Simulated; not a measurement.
# Ca3Al6Ge6, r2SCAN: a self-consistent calculation at fixed positions

Program: an electronic-structure code (development build), plane waves with its own PAW datasets. The cell is a slab in vacuum. It was generated, and needn't be a real material.

## Input

Lengths are in Å, energies in eV and positions fractional. Keys for the starting density, mixing and convergence are left out.

```yaml
crystal:
  lattice:
    - [4.159065, 0.0, 0.0]
    - [-2.113233, -3.605666, 0.0]
    - [0.0, 0.0, 33.85068]
  atoms:
    - { symbol: Ca, position: [0.98907, 0.997737, 0.108049] }
    - { symbol: Ca, position: [0.962172, 0.019139, 0.33036] }
    - { symbol: Ca, position: [0.95222, 0.971779, 0.539441] }
    - { symbol: Al, position: [0.657478, 0.298829, 0.025744] }
    - { symbol: Al, position: [0.628523, 0.334898, 0.240387] }
    - { symbol: Al, position: [0.627499, 0.320192, 0.452526] }
    - { symbol: Al, position: [0.339975, 0.67731, 0.189793] }
    - { symbol: Al, position: [0.304702, 0.647871, 0.400586] }
    - { symbol: Al, position: [0.267597, 0.65878, 0.620893] }
    - { symbol: Ge, position: [0.671, 0.295906, 0.169637] }
    - { symbol: Ge, position: [0.645218, 0.367952, 0.380893] }
    - { symbol: Ge, position: [0.600146, 0.324146, 0.591161] }
    - { symbol: Ge, position: [0.329115, 0.67023, 0.05503] }
    - { symbol: Ge, position: [0.310499, 0.706402, 0.262874] }
    - { symbol: Ge, position: [0.255546, 0.667207, 0.481674] }
kpoints:
  mp_grid: { grid: [5, 5, 1], shift: [0.5, 0.5, 0.0] }
magnetization:
  spin_polarized: false
scf:
  occupations: { method: fermi_dirac }
  lower_state_search: "off"
hamiltonian:
  pseudopotentials: { kind: paw }
  xc: r2scan
basis:
  ecutwfc: 500
```

## Result

- Free energy: -34528.2240 eV per cell, -2301.8816 eV per atom (its zero depends on the PAW datasets)
- Energy extrapolated to zero smearing: -34528.1707 eV per cell
- Valence electrons: 132
- k-points at the start of the run: 13
- Spin: not polarised

Electrons near each atom are the smooth valence density's integral over a sphere (radii in Å: Ca 1.40, Al 1.40, Ge 1.40). The spheres may overlap, only waves up to 11 Å⁻¹ are summed, and the values aren't ionic charges.

| Atom | Electrons |
|---|---|
| Ca 1 | 8.41 |
| Ca 2 | 8.40 |
| Ca 3 | 8.44 |
| Al 4 | 1.85 |
| Al 5 | 2.23 |
| Al 6 | 2.13 |
| Al 7 | 2.23 |
| Al 8 | 2.15 |
| Al 9 | 1.86 |
| Ge 10 | 13.34 |
| Ge 11 | 13.41 |
| Ge 12 | 13.08 |
| Ge 13 | 13.07 |
| Ge 14 | 13.24 |
| Ge 15 | 13.14 |

Long-wave Fourier components of the smooth valence density, as its integral over the cell times exp(-iG·r), in electrons:

| h k l | d, Å | Re | Im |
|---|---|---|---|
| 0 0 1 | 33.851 | -26.9 | -53.6 |
| 0 0 2 | 16.925 | 16.5 | -21.6 |
| 0 0 3 | 11.284 | -7.16 | -1.10 |
| 0 0 4 | 8.463 | -6.86 | -21.9 |
| 0 0 5 | 6.770 | 4.40 | 0.41 |
| 0 0 6 | 5.642 | -7.63 | -8.73 |
| 0 0 7 | 4.836 | -6.23 | -11.0 |
| 0 0 8 | 4.231 | 6.07 | 0.92 |
| 0 0 9 | 3.761 | -32.8 | -23.8 |
| 1 -1 0 | 3.617 | -18.7 | -4.57 |
| 0 1 0 | 3.606 | -12.0 | 1.56 |
| 1 -1 1 | 3.597 | 3.45 | 24.8 |
| 1 -1 -1 | 3.597 | -3.86 | 1.65 |
| 1 0 0 | 3.588 | -13.8 | -2.46 |

This state isn't known to be the ground state.
